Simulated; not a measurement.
# Dy3Cl4O8H8, revPBE: a self-consistent calculation at fixed positions

Program: an electronic-structure code (development build), plane waves with its own PAW datasets. The cell is a crystal's, with a point defect. It was generated, and needn't be a real material.

## Input

Lengths are in Å, energies in eV and positions fractional. Keys for the starting density, mixing and convergence are left out.

```yaml
crystal:
  lattice:
    - [6.278132, -0.096518, -0.009303]
    - [-0.113622, 7.52132, -0.08475]
    - [-2.084956, -0.041219, 6.203605]
  atoms:
    - { symbol: Dy, position: [0.295087, 0.13335, 0.108277] }
    - { symbol: Dy, position: [0.705733, 0.356523, 0.867991] }
    - { symbol: Dy, position: [0.724756, 0.875192, 0.856912] }
    - { symbol: Cl, position: [0.242078, 0.387884, 0.43555] }
    - { symbol: Cl, position: [0.236027, 0.883769, 0.41879] }
    - { symbol: Cl, position: [0.734227, 0.139403, 0.579182] }
    - { symbol: Cl, position: [0.773308, 0.627757, 0.564971] }
    - { symbol: O, position: [0.096142, 0.373451, 0.891928] }
    - { symbol: O, position: [0.085841, 0.883235, 0.897527] }
    - { symbol: O, position: [0.913255, 0.122375, 0.098774] }
    - { symbol: O, position: [0.876206, 0.624775, 0.088888] }
    - { symbol: H, position: [0.126004, 0.363843, 0.763771] }
    - { symbol: H, position: [0.107521, 0.881561, 0.763149] }
    - { symbol: H, position: [0.873822, 0.113028, 0.235083] }
    - { symbol: H, position: [0.865592, 0.637491, 0.23187] }
    - { symbol: O, position: [0.577186, 0.389465, 0.171613] }
    - { symbol: O, position: [0.525075, 0.881425, 0.162107] }
    - { symbol: O, position: [0.462559, 0.143003, 0.8587] }
    - { symbol: O, position: [0.450827, 0.612173, 0.840537] }
    - { symbol: H, position: [0.674311, 0.361437, 0.287184] }
    - { symbol: H, position: [0.660549, 0.870015, 0.30072] }
    - { symbol: H, position: [0.318548, 0.114198, 0.695313] }
    - { symbol: H, position: [0.333407, 0.641097, 0.690274] }
kpoints:
  mp_grid: { grid: [3, 3, 3], shift: [0.5, 0.0, 0.0] }
magnetization:
  spin_polarized: false
scf:
  occupations: { method: gaussian, width: 0.0107 }
  lower_state_search: "off"
hamiltonian:
  pseudopotentials: { kind: paw }
  xc: revpbe
basis:
  ecutwfc: 420
```

## Result

- Free energy: -40844.0220 eV per cell, -1775.8270 eV per atom (its zero depends on the PAW datasets)
- Energy extrapolated to zero smearing: -40844.0212 eV per cell
- Valence electrons: 144
- k-points at the start of the run: 14
- Spin: not polarised

Electrons near each atom are the smooth valence density's integral over a sphere (radii in Å: Dy 1.40, Cl 1.28, O 0.95, H 0.66). The spheres may overlap, only waves up to 11 Å⁻¹ are summed, and the values aren't ionic charges.

| Atom | Electrons |
|---|---|
| Dy 1 | 17.77 |
| Dy 2 | 17.82 |
| Dy 3 | 17.75 |
| Cl 4 | 6.12 |
| Cl 5 | 6.14 |
| Cl 6 | 6.30 |
| Cl 7 | 6.19 |
| O 8 | 5.79 |
| O 9 | 5.84 |
| O 10 | 5.80 |
| O 11 | 5.71 |
| H 12 | 1.20 |
| H 13 | 1.16 |
| H 14 | 0.97 |
| H 15 | 1.06 |
| O 16 | 5.87 |
| O 17 | 5.65 |
| O 18 | 5.74 |
| O 19 | 5.60 |
| H 20 | 1.47 |
| H 21 | 0.91 |
| H 22 | 0.66 |
| H 23 | 0.87 |

Long-wave Fourier components of the smooth valence density, as its integral over the cell times exp(-iG·r), in electrons:

| h k l | d, Å | Re | Im |
|---|---|---|---|
| 0 1 0 | 7.517 | 12.6 | -15.6 |
| 0 0 1 | 6.199 | 44.5 | 15.3 |
| 1 0 0 | 5.945 | -13.5 | 18.0 |
| 1 0 -1 | 5.204 | 21.5 | 10.8 |
| 0 1 -1 | 4.838 | 15.2 | -4.97 |
| 1 -1 0 | 4.748 | 8.75 | -15.8 |
| 0 1 1 | 4.729 | 3.74 | -16.9 |
| 1 1 0 | 4.583 | -11.2 | -4.52 |
| 1 -1 -1 | 4.303 | 17.1 | -6.91 |
| 1 1 -1 | 4.254 | 2.36 | -13.8 |
| 0 2 0 | 3.759 | -3.17 | 14.1 |
| 1 0 1 | 3.735 | -27.2 | 7.36 |
| 1 -1 1 | 3.395 | -2.18 | -13.2 |
| 1 1 1 | 3.297 | -16.5 | 3.18 |

This state isn't known to be the ground state.
